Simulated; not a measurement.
# MnKF3, a composed functional: a self-consistent calculation at fixed positions

Program: an electronic-structure code (development build), plane waves with its own PAW datasets. The cell is a known structure type with other elements put in, at an estimated volume. It was generated, and needn't be a real material.

## Input

Lengths are in Å, energies in eV and positions fractional. Keys for the starting density, mixing and convergence are left out.

```yaml
crystal:
  lattice:
    - [4.140795, 0.0, 0.0]
    - [0.0, 4.140795, 0.0]
    - [0.0, 0.0, 4.140795]
  atoms:
    - { symbol: Mn, position: [0.0, 0.0, 0.0] }
    - { symbol: K, position: [0.5, 0.5, 0.5] }
    - { symbol: F, position: [0.5, 0.0, 0.0] }
    - { symbol: F, position: [0.0, 0.5, 0.0] }
    - { symbol: F, position: [0.0, 0.0, 0.5] }
kpoints:
  mp_grid: { grid: [4, 4, 4], shift: [0.0, 0.0, 0.0] }
magnetization:
  spin_polarized: false
scf:
  occupations: { method: fermi_dirac }
  lower_state_search: "off"
hamiltonian:
  pseudopotentials: { kind: paw }
  xc:
    exchange: { pbe: { weight: 1.0, kappa: 0.579, mu: 0.2447 } }
    correlation: { pbe: { weight: 1.0, beta: 0.0734 } }
basis:
  ecutwfc: 420
```

## Result

- Free energy: -7869.3079 eV per cell, -1573.8616 eV per atom (its zero depends on the PAW datasets)
- Energy extrapolated to zero smearing: -7869.1899 eV per cell
- Valence electrons: 45
- k-points at the start of the run: 10
- Spin: not polarised

Electrons near each atom are the smooth valence density's integral over a sphere (radii in Å: Mn 1.40, K 1.40, F 0.96). The spheres may overlap, only waves up to 11 Å⁻¹ are summed, and the values aren't ionic charges.

| Atom | Electrons |
|---|---|
| Mn 1 | 14.46 |
| K 2 | 7.82 |
| F 3 | 6.69 |
| F 4 | 6.69 |
| F 5 | 6.69 |

Long-wave Fourier components of the smooth valence density, as its integral over the cell times exp(-iG·r), in electrons:

| h k l | d, Å | Re | Im |
|---|---|---|---|
| 0 0 1 | 4.141 | 11.9 | 0.00 |
| 0 1 0 | 4.141 | 11.9 | 0.00 |
| 1 0 0 | 4.141 | 11.9 | 0.00 |
| 0 1 1 | 2.928 | 9.71 | 0.00 |
| 0 1 -1 | 2.928 | 9.71 | 0.00 |
| 1 0 1 | 2.928 | 9.71 | 0.00 |
| 1 0 -1 | 2.928 | 9.71 | 0.00 |
| 1 1 0 | 2.928 | 9.71 | 0.00 |
| 1 -1 0 | 2.928 | 9.71 | 0.00 |
| 1 1 1 | 2.391 | -9.16 | 0.00 |
| 1 1 -1 | 2.391 | -9.16 | 0.00 |
| 1 -1 1 | 2.391 | -9.16 | 0.00 |
| 1 -1 -1 | 2.391 | -9.16 | 0.00 |
| 0 0 2 | 2.070 | 23.3 | 0.00 |

This state isn't known to be the ground state.
